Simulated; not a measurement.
# RuHg2, PBE: a self-consistent calculation at fixed positions

Program: an electronic-structure code (development build), plane waves with its own PAW datasets. The cell is a known structure type with other elements put in, then strained and with its atoms displaced. It was generated, and needn't be a real material.

## Input

Lengths are in Å, energies in eV and positions fractional. Keys for the starting density, mixing and convergence are left out.

```yaml
crystal:
  lattice:
    - [4.629565, -0.023371, -0.00438]
    - [-0.023371, 4.620073, 0.001671]
    - [-0.002886, 0.001101, 3.041024]
  atoms:
    - { symbol: Ru, position: [0.003997, 0.024763, 0.048933] }
    - { symbol: Hg, position: [0.010875, 0.489452, 0.503624] }
    - { symbol: Hg, position: [0.487204, 0.974261, 0.454438] }
kpoints:
  mp_grid: { grid: [4, 4, 6], shift: [0.5, 0.0, 0.0] }
magnetization:
  spin_polarized: false
scf:
  occupations: { method: fermi_dirac }
  lower_state_search: "off"
hamiltonian:
  pseudopotentials: { kind: paw }
  xc: pbe
basis:
  ecutwfc: 420
```

## Result

- Free energy: -33504.1509 eV per cell, -11168.0503 eV per atom (its zero depends on the PAW datasets)
- Energy extrapolated to zero smearing: -33504.1094 eV per cell
- Valence electrons: 56
- k-points at the start of the run: 48
- Spin: not polarised

Electrons near each atom are the smooth valence density's integral over a sphere (radii in Å: Ru 1.40, Hg 1.40). The spheres may overlap, only waves up to 11 Å⁻¹ are summed, and the values aren't ionic charges.

| Atom | Electrons |
|---|---|
| Ru 1 | 15.11 |
| Hg 2 | 18.70 |
| Hg 3 | 18.70 |

Long-wave Fourier components of the smooth valence density, as its integral over the cell times exp(-iG·r), in electrons:

| h k l | d, Å | Re | Im |
|---|---|---|---|
| 1 0 0 | 4.629 | 12.8 | -2.72 |
| 0 1 0 | 4.620 | 12.5 | -0.46 |
| 1 -1 0 | 3.287 | -16.3 | 4.24 |
| 1 1 0 | 3.254 | -16.0 | -5.03 |
| 0 0 1 | 3.041 | -15.4 | -6.27 |
| 1 0 -1 | 2.544 | 7.54 | 0.58 |
| 0 1 1 | 2.541 | 8.26 | -7.79 |
| 1 0 1 | 2.539 | 6.94 | 2.11 |
| 0 1 -1 | 2.539 | 8.02 | 3.53 |
| 2 0 0 | 2.315 | 26.0 | -0.14 |
| 0 2 0 | 2.310 | 25.2 | 2.11 |
| 1 -1 -1 | 2.234 | 23.8 | -1.38 |
| 1 -1 1 | 2.230 | 24.6 | -0.78 |
| 1 1 -1 | 2.223 | 24.8 | 0.64 |

This state isn't known to be the ground state.
